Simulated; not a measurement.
# LaTlAl2Ru2, a composed functional: a self-consistent calculation at fixed positions

Program: an electronic-structure code (development build), plane waves with its own PAW datasets. The cell is a known structure type with other elements put in, at an estimated volume. It was generated, and needn't be a real material.

## Input

Lengths are in Å, energies in eV and positions fractional. Keys for the starting density, mixing and convergence are left out.

```yaml
crystal:
  lattice:
    - [4.488338, 0.0, 0.0]
    - [0.0, 4.488338, 0.0]
    - [0.0, 0.0, 6.034872]
  atoms:
    - { symbol: La, position: [0.0, 0.0, 0.5] }
    - { symbol: Tl, position: [0.0, 0.0, 0.0] }
    - { symbol: Al, position: [0.5, 0.5, 0.2537] }
    - { symbol: Al, position: [0.5, 0.5, 0.7463] }
    - { symbol: Ru, position: [0.0, 0.5, 0.0] }
    - { symbol: Ru, position: [0.5, 0.0, 0.0] }
kpoints:
  mp_grid: { grid: [4, 4, 3], shift: [0.5, 0.5, 0.0] }
magnetization:
  spin_polarized: false
scf:
  occupations: { method: fermi_dirac }
  lower_state_search: "off"
hamiltonian:
  pseudopotentials: { kind: paw }
  xc:
    exchange: { pbe: { weight: 1.0, kappa: 0.99, mu: 0.2783 } }
    correlation: { pbe: { weight: 1.0, beta: 0.0352 } }
basis:
  ecutwfc: 420
```

## Result

- Free energy: -30877.3467 eV per cell, -5146.2244 eV per atom (its zero depends on the PAW datasets)
- Energy extrapolated to zero smearing: -30877.2895 eV per cell
- Valence electrons: 62
- k-points at the start of the run: 6
- Spin: not polarised

Electrons near each atom are the smooth valence density's integral over a sphere (radii in Å: La 1.40, Tl 1.40, Al 1.40, Ru 1.40). The spheres may overlap, only waves up to 11 Å⁻¹ are summed, and the values aren't ionic charges.

| Atom | Electrons |
|---|---|
| La 1 | 8.19 |
| Tl 2 | 12.67 |
| Al 3 | 2.08 |
| Al 4 | 2.08 |
| Ru 5 | 15.71 |
| Ru 6 | 15.71 |

Long-wave Fourier components of the smooth valence density, as its integral over the cell times exp(-iG·r), in electrons:

| h k l | d, Å | Re | Im |
|---|---|---|---|
| 0 0 1 | 6.035 | 30.7 | 0.00 |
| 0 1 0 | 4.488 | 13.2 | 0.00 |
| 1 0 0 | 4.488 | 13.2 | 0.00 |
| 0 1 1 | 3.602 | 3.03 | 0.00 |
| 0 1 -1 | 3.602 | 3.03 | 0.00 |
| 1 0 1 | 3.602 | 3.03 | 0.00 |
| 1 0 -1 | 3.602 | 3.03 | 0.00 |
| 1 1 0 | 3.174 | -7.59 | 0.00 |
| 1 -1 0 | 3.174 | -7.59 | 0.00 |
| 0 0 2 | 3.017 | 29.2 | 0.00 |
| 1 1 1 | 2.809 | -15.4 | 0.00 |
| 1 1 -1 | 2.809 | -15.4 | 0.00 |
| 1 -1 1 | 2.809 | -15.4 | 0.00 |
| 1 -1 -1 | 2.809 | -15.4 | 0.00 |

This state isn't known to be the ground state.
